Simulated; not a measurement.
# O8Na6Sb2, PBE: a self-consistent calculation at fixed positions

Program: an electronic-structure code (development build), plane waves with its own PAW datasets. The cell is strained, with displaced atoms. It was generated, and needn't be a real material.

## Input

Lengths are in Å, energies in eV and positions fractional. Keys for the starting density, mixing and convergence are left out.

```yaml
crystal:
  lattice:
    - [5.869571, 0.056392, 0.024421]
    - [0.064177, 6.816627, -0.015381]
    - [-1.801272, -0.029432, 5.177505]
  atoms:
    - { symbol: O, position: [0.260407, 0.36724, 0.565448] }
    - { symbol: O, position: [0.790749, 0.364986, 0.027243] }
    - { symbol: O, position: [0.765929, 0.648973, 0.467477] }
    - { symbol: O, position: [0.234278, 0.663147, 0.968438] }
    - { symbol: Na, position: [0.521703, 0.370887, 0.251696] }
    - { symbol: Na, position: [0.498059, 0.608249, 0.753553] }
    - { symbol: Sb, position: [0.962247, 0.11655, 0.258851] }
    - { symbol: Sb, position: [0.042163, 0.855893, 0.762712] }
    - { symbol: O, position: [0.243272, 0.051697, 0.982373] }
    - { symbol: O, position: [0.793746, 0.097417, 0.467051] }
    - { symbol: O, position: [0.79506, 0.862922, 0.022552] }
    - { symbol: O, position: [0.16364, 0.857734, 0.450212] }
    - { symbol: Na, position: [0.463559, 0.896496, 0.301958] }
    - { symbol: Na, position: [0.521467, 0.139797, 0.769314] }
    - { symbol: Na, position: [0.945962, 0.625204, 0.216447] }
    - { symbol: Na, position: [0.00262, 0.386044, 0.725729] }
kpoints:
  mp_grid: { grid: [3, 3, 4], shift: [0.5, 0.5, 0.5] }
magnetization:
  spin_polarized: false
scf:
  occupations: { method: fermi_dirac }
  lower_state_search: "off"
hamiltonian:
  pseudopotentials: { kind: paw }
  xc: pbe
basis:
  ecutwfc: 420
```

## Result

- Free energy: -26426.3182 eV per cell, -1651.6449 eV per atom (its zero depends on the PAW datasets)
- Energy extrapolated to zero smearing: -26426.3058 eV per cell
- Valence electrons: 132
- k-points at the start of the run: 18
- Spin: not polarised

Electrons near each atom are the smooth valence density's integral over a sphere (radii in Å: O 0.95, Na 1.40, Sb 1.40). The spheres may overlap, only waves up to 11 Å⁻¹ are summed, and the values aren't ionic charges.

| Atom | Electrons |
|---|---|
| O 1 | 5.52 |
| O 2 | 5.59 |
| O 3 | 5.54 |
| O 4 | 5.74 |
| Na 5 | 8.34 |
| Na 6 | 8.45 |
| Sb 7 | 13.61 |
| Sb 8 | 13.61 |
| O 9 | 5.67 |
| O 10 | 5.84 |
| O 11 | 5.58 |
| O 12 | 5.67 |
| Na 13 | 8.64 |
| Na 14 | 8.48 |
| Na 15 | 9.11 |
| Na 16 | 8.69 |

Long-wave Fourier components of the smooth valence density, as the integral over the cell of the density times exp(-iG·r), in electrons:

| h k l | d, Å | Re | Im |
|---|---|---|---|
| 0 1 0 | 6.816 | 8.56 | 4.59 |
| 1 0 0 | 5.551 | 16.1 | 2.59 |
| 0 0 1 | 5.185 | -0.11 | -1.36 |
| 1 0 -1 | 4.608 | -11.6 | 1.35 |
| 1 1 0 | 4.339 | 12.7 | 2.24 |
| 1 -1 0 | 4.270 | 1.10 | -9.17 |
| 0 1 -1 | 4.136 | 3.07 | 8.15 |
| 0 1 1 | 4.117 | -3.51 | -3.68 |
| 1 1 -1 | 3.849 | 9.94 | 1.02 |
| 1 -1 -1 | 3.786 | -6.47 | -6.57 |
| 0 2 0 | 3.408 | 0.19 | 2.47 |
| 1 0 1 | 3.293 | 12.3 | -2.18 |
| 1 1 1 | 2.973 | -3.85 | -1.83 |
| 1 -1 1 | 2.957 | -4.48 | -6.79 |

This state isn't known to be the ground state.
